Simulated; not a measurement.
# Zn5La, PBE: a self-consistent calculation at fixed positions

Program: an electronic-structure code (development build), plane waves with its own PAW datasets. The cell is a known structure type with other elements put in, at an estimated volume. It was generated, and needn't be a real material.

## Input

Lengths are in Å, energies in eV and positions fractional. Keys for the starting density, mixing and convergence are left out.

```yaml
crystal:
  lattice:
    - [2.679287, 4.64066, 0.0]
    - [-2.679287, 4.64066, 0.0]
    - [0.0, 0.0, 4.528693]
  atoms:
    - { symbol: Zn, position: [0.5, 0.5, 0.5] }
    - { symbol: Zn, position: [0.5, 0.0, 0.5] }
    - { symbol: Zn, position: [0.0, 0.5, 0.5] }
    - { symbol: Zn, position: [0.3333, 0.3334, 0.0] }
    - { symbol: Zn, position: [0.6666, 0.6667, 0.0] }
    - { symbol: La, position: [0.0, 0.0, 0.0] }
kpoints:
  mp_grid: { grid: [4, 4, 4], shift: [0.0, 0.0, 0.5] }
magnetization:
  spin_polarized: false
scf:
  occupations: { method: fermi_dirac }
  lower_state_search: "off"
hamiltonian:
  pseudopotentials: { kind: paw }
  xc: pbe
basis:
  ecutwfc: 420
```

## Result

- Free energy: -22847.0230 eV per cell, -3807.8372 eV per atom (its zero depends on the PAW datasets)
- Energy extrapolated to zero smearing: -22846.9853 eV per cell
- Valence electrons: 71
- k-points at the start of the run: 14
- Spin: not polarised

Electrons near each atom are the smooth valence density's integral over a sphere (radii in Å: Zn 1.40, La 1.40). The spheres may overlap, only waves up to 11 Å⁻¹ are summed, and the values aren't ionic charges.

| Atom | Electrons |
|---|---|
| Zn 1 | 11.32 |
| Zn 2 | 11.32 |
| Zn 3 | 11.32 |
| Zn 4 | 11.32 |
| Zn 5 | 11.32 |
| La 6 | 8.20 |

Long-wave Fourier components of the smooth valence density, as its integral over the cell times exp(-iG·r), in electrons:

| h k l | d, Å | Re | Im |
|---|---|---|---|
| 0 1 0 | 4.641 | -13.4 | 0.00 |
| 1 0 0 | 4.641 | -13.4 | 0.00 |
| 1 1 0 | 4.641 | -13.4 | 0.00 |
| 0 0 1 | 4.529 | -3.39 | 0.00 |
| 0 1 1 | 3.241 | 4.45 | 0.00 |
| 0 1 -1 | 3.241 | 4.45 | 0.00 |
| 1 0 1 | 3.241 | 4.45 | 0.00 |
| 1 0 -1 | 3.241 | 4.45 | 0.00 |
| 1 1 1 | 3.241 | 4.45 | 0.00 |
| 1 1 -1 | 3.241 | 4.45 | 0.00 |
| 1 -1 0 | 2.679 | 11.0 | 0.01 |
| 1 2 0 | 2.679 | 11.0 | 0.00 |
| 2 1 0 | 2.679 | 11.0 | 0.00 |
| 0 2 0 | 2.320 | 16.6 | 0.00 |

This state isn't known to be the ground state.
